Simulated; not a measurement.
# TlNp3, PBE: a self-consistent calculation at fixed positions

Program: an electronic-structure code (development build), plane waves with its own PAW datasets. The cell matches entry 1522519 of the Crystallography Open Database, at 1.008 times its volume per atom.

## Input

Lengths are in Å, energies in eV and positions fractional. Keys for the starting density, mixing and convergence are left out.

```yaml
crystal:
  lattice:
    - [4.723816, 0.0, 0.0]
    - [0.0, 4.723816, 0.0]
    - [0.0, 0.0, 4.723816]
  atoms:
    - { symbol: Tl, position: [0.0, 0.0, 0.0] }
    - { symbol: Np, position: [0.0, 0.5, 0.5] }
    - { symbol: Np, position: [0.5, 0.0, 0.5] }
    - { symbol: Np, position: [0.5, 0.5, 0.0] }
kpoints:
  mp_grid: { grid: [4, 4, 4], shift: [0.0, 0.0, 0.0] }
magnetization:
  spin_polarized: false
scf:
  occupations: { method: fermi_dirac }
  lower_state_search: "off"
hamiltonian:
  pseudopotentials: { kind: paw }
  xc: pbe
basis:
  ecutwfc: 420
```

## Result

- Free energy: -55133.9192 eV per cell, -13783.4798 eV per atom (its zero depends on the PAW datasets)
- Energy extrapolated to zero smearing: -55133.4742 eV per cell
- Valence electrons: 58
- k-points at the start of the run: 10
- Spin: not polarised

Electrons near each atom are the smooth valence density's integral over a sphere (radii in Å: Tl 1.40, Np 1.40). The spheres may overlap, only waves up to 11 Å⁻¹ are summed, and the values aren't ionic charges.

| Atom | Electrons |
|---|---|
| Tl 1 | 11.48 |
| Np 2 | 12.14 |
| Np 3 | 12.14 |
| Np 4 | 12.14 |

Long-wave Fourier components of the smooth valence density, as the integral over the cell of the density times exp(-iG·r), in electrons:

| h k l | d, Å | Re | Im |
|---|---|---|---|
| 0 0 1 | 4.724 | -0.55 | 0.00 |
| 0 1 0 | 4.724 | -0.55 | 0.00 |
| 1 0 0 | 4.724 | -0.55 | 0.00 |
| 0 1 1 | 3.340 | 0.32 | 0.00 |
| 0 1 -1 | 3.340 | 0.32 | 0.00 |
| 1 0 1 | 3.340 | 0.32 | 0.00 |
| 1 0 -1 | 3.340 | 0.32 | 0.00 |
| 1 1 0 | 3.340 | 0.32 | 0.00 |
| 1 -1 0 | 3.340 | 0.32 | 0.00 |
| 1 1 1 | 2.727 | 22.8 | 0.00 |
| 1 1 -1 | 2.727 | 22.8 | 0.00 |
| 1 -1 1 | 2.727 | 22.8 | 0.00 |
| 1 -1 -1 | 2.727 | 22.8 | 0.00 |
| 0 0 2 | 2.362 | 17.7 | 0.00 |

This state isn't known to be the ground state.
